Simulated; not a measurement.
# Ge4Zr4Se4, PBE: a self-consistent calculation at fixed positions

Program: an electronic-structure code (development build), plane waves with its own PAW datasets. The cell is disordered. It was generated, and needn't be a real material.

## Input

Lengths are in Å, energies in eV and positions fractional. Keys for the starting density, mixing and convergence are left out.

```yaml
crystal:
  lattice:
    - [6.781786, -1.480594, -0.073056]
    - [0.155992, 5.063849, 0.695129]
    - [-0.860545, 0.540281, 6.822322]
  atoms:
    - { symbol: Ge, position: [0.01526, 0.973802, 0.005548] }
    - { symbol: Ge, position: [0.301509, 0.200156, 0.830945] }
    - { symbol: Ge, position: [0.269708, 0.497325, 0.163083] }
    - { symbol: Ge, position: [0.620151, 0.037963, 0.940828] }
    - { symbol: Zr, position: [0.537227, 0.484814, 0.536596] }
    - { symbol: Zr, position: [0.113939, 0.640348, 0.467945] }
    - { symbol: Zr, position: [0.913196, 0.489859, 0.861198] }
    - { symbol: Zr, position: [0.800346, 0.030664, 0.608706] }
    - { symbol: Se, position: [0.769458, 0.769926, 0.240373] }
    - { symbol: Se, position: [0.33907, 0.721777, 0.825024] }
    - { symbol: Se, position: [0.958103, 0.223633, 0.254044] }
    - { symbol: Se, position: [0.571854, 0.447313, 0.043593] }
kpoints:
  mp_grid: { grid: [3, 4, 3], shift: [0.5, 0.0, 0.0] }
magnetization:
  spin_polarized: false
scf:
  occupations: { method: fermi_dirac }
  lower_state_search: "off"
hamiltonian:
  pseudopotentials: { kind: paw }
  xc: pbe
basis:
  ecutwfc: 420
```

## Result

- Free energy: -55786.2656 eV per cell, -4648.8555 eV per atom (its zero depends on the PAW datasets)
- Energy extrapolated to zero smearing: -55786.1427 eV per cell
- Valence electrons: 168
- k-points at the start of the run: 19
- Spin: not polarised

Electrons near each atom are the smooth valence density's integral over a sphere (radii in Å: Ge 1.40, Zr 1.40, Se 1.40). The spheres may overlap, only waves up to 11 Å⁻¹ are summed, and the values aren't ionic charges.

| Atom | Electrons |
|---|---|
| Ge 1 | 13.28 |
| Ge 2 | 13.27 |
| Ge 3 | 13.20 |
| Ge 4 | 13.39 |
| Zr 5 | 10.00 |
| Zr 6 | 10.01 |
| Zr 7 | 10.19 |
| Zr 8 | 10.04 |
| Se 9 | 15.46 |
| Se 10 | 15.43 |
| Se 11 | 15.41 |
| Se 12 | 15.44 |

Long-wave Fourier components of the smooth valence density, as its integral over the cell times exp(-iG·r), in electrons:

| h k l | d, Å | Re | Im |
|---|---|---|---|
| 1 0 0 | 6.779 | 2.46 | 5.76 |
| 0 0 1 | 6.701 | 37.5 | -1.05 |
| 1 0 -1 | 5.067 | -24.5 | 15.3 |
| 0 1 0 | 4.940 | -11.0 | 0.37 |
| 1 0 1 | 4.513 | 5.47 | -22.5 |
| 0 1 1 | 4.385 | 7.03 | 4.16 |
| 1 -1 0 | 4.329 | 16.5 | 20.0 |
| 1 -1 -1 | 4.106 | -6.87 | 16.1 |
| 1 1 0 | 3.724 | 16.7 | 14.9 |
| 0 1 -1 | 3.664 | 5.23 | -18.3 |
| 2 0 0 | 3.390 | -2.03 | 6.97 |
| 1 1 1 | 3.367 | 5.30 | -1.48 |
| 0 0 2 | 3.351 | -0.26 | 7.99 |
| 1 -1 1 | 3.298 | 19.9 | -23.1 |

This state isn't known to be the ground state.
